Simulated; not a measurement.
# Ru2Cu2Ga6, r2SCAN with spin-orbit coupling: a self-consistent calculation at fixed positions

Program: an electronic-structure code (development build), plane waves with its own PAW datasets. The cell is a known structure type with other elements put in, at an estimated volume. It was generated, and needn't be a real material.

## Input

Lengths are in Å, energies in eV and positions fractional. Keys for the starting density, mixing and convergence are left out.

```yaml
crystal:
  lattice:
    - [0.0, 3.991302, 0.0]
    - [5.604844, -1.995651, 0.0]
    - [2.837602, 0.0, -7.456714]
  atoms:
    - { symbol: Ru, position: [0.0, 0.0, 0.5] }
    - { symbol: Ru, position: [0.0, 0.0, 0.0] }
    - { symbol: Cu, position: [0.3893, 0.7786, 0.8058] }
    - { symbol: Cu, position: [0.6107, 0.2214, 0.1942] }
    - { symbol: Ga, position: [0.7504, 0.5008, 0.875] }
    - { symbol: Ga, position: [0.2496, 0.4992, 0.125] }
    - { symbol: Ga, position: [0.25, 0.5, 0.6249] }
    - { symbol: Ga, position: [0.75, 0.5, 0.3751] }
    - { symbol: Ga, position: [0.389, 0.778, 0.3053] }
    - { symbol: Ga, position: [0.611, 0.222, 0.6947] }
kpoints:
  mp_grid: { grid: [5, 4, 3], shift: [0.5, 0.0, 0.0] }
magnetization:
  noncollinear: true
  spin_orbit: true
scf:
  occupations: { method: fermi_dirac }
hamiltonian:
  pseudopotentials: { kind: paw_fr }
  xc: r2scan
basis:
  ecutwfc: 500
```

## Result

- Free energy: -47748.8424 eV per cell, -4774.8842 eV per atom (its zero depends on the PAW datasets)
- Energy extrapolated to zero smearing: -47748.7051 eV per cell
- Valence electrons: 148
- k-points at the start of the run: 31
- Spin: spinor wavefunctions, with every site's spin moment under 0.01 μB

Electrons near each atom are the smooth valence density's integral over a sphere (radii in Å: Ru 1.40, Cu 1.40, Ga 1.40). The spheres may overlap, only waves up to 11 Å⁻¹ are summed, and the values aren't ionic charges.

| Atom | Electrons |
|---|---|
| Ru 1 | 14.58 |
| Ru 2 | 14.57 |
| Cu 3 | 18.73 |
| Cu 4 | 18.73 |
| Ga 5 | 12.14 |
| Ga 6 | 12.14 |
| Ga 7 | 12.21 |
| Ga 8 | 12.21 |
| Ga 9 | 12.33 |
| Ga 10 | 12.33 |

Long-wave Fourier components of the smooth valence density, as its integral over the cell times exp(-iG·r), in electrons:

| h k l | d, Å | Re | Im |
|---|---|---|---|
| 0 0 1 | 7.457 | 4.18 | 0.00 |
| 0 1 1 | 5.255 | -10.3 | 0.00 |
| 0 1 0 | 5.238 | -8.15 | 0.00 |
| 1 0 0 | 3.730 | -16.9 | 0.00 |
| 1 -1 0 | 3.730 | -16.9 | 0.00 |
| 0 0 2 | 3.728 | -16.9 | 0.00 |
| 0 1 2 | 3.728 | -17.2 | 0.00 |
| 0 1 -1 | 3.710 | 11.4 | 0.00 |
| 1 0 1 | 3.519 | 3.78 | 0.00 |
| 1 -1 -1 | 3.519 | 3.78 | 0.00 |
| 1 0 -1 | 3.179 | -9.61 | 0.00 |
| 1 -1 1 | 3.179 | -9.61 | 0.00 |
| 1 0 2 | 2.821 | 29.0 | 0.00 |
| 1 -1 -2 | 2.821 | 29.0 | 0.00 |

A later search on this cell and these settings reached a state 43 meV per atom lower, so the state above isn't the ground state.
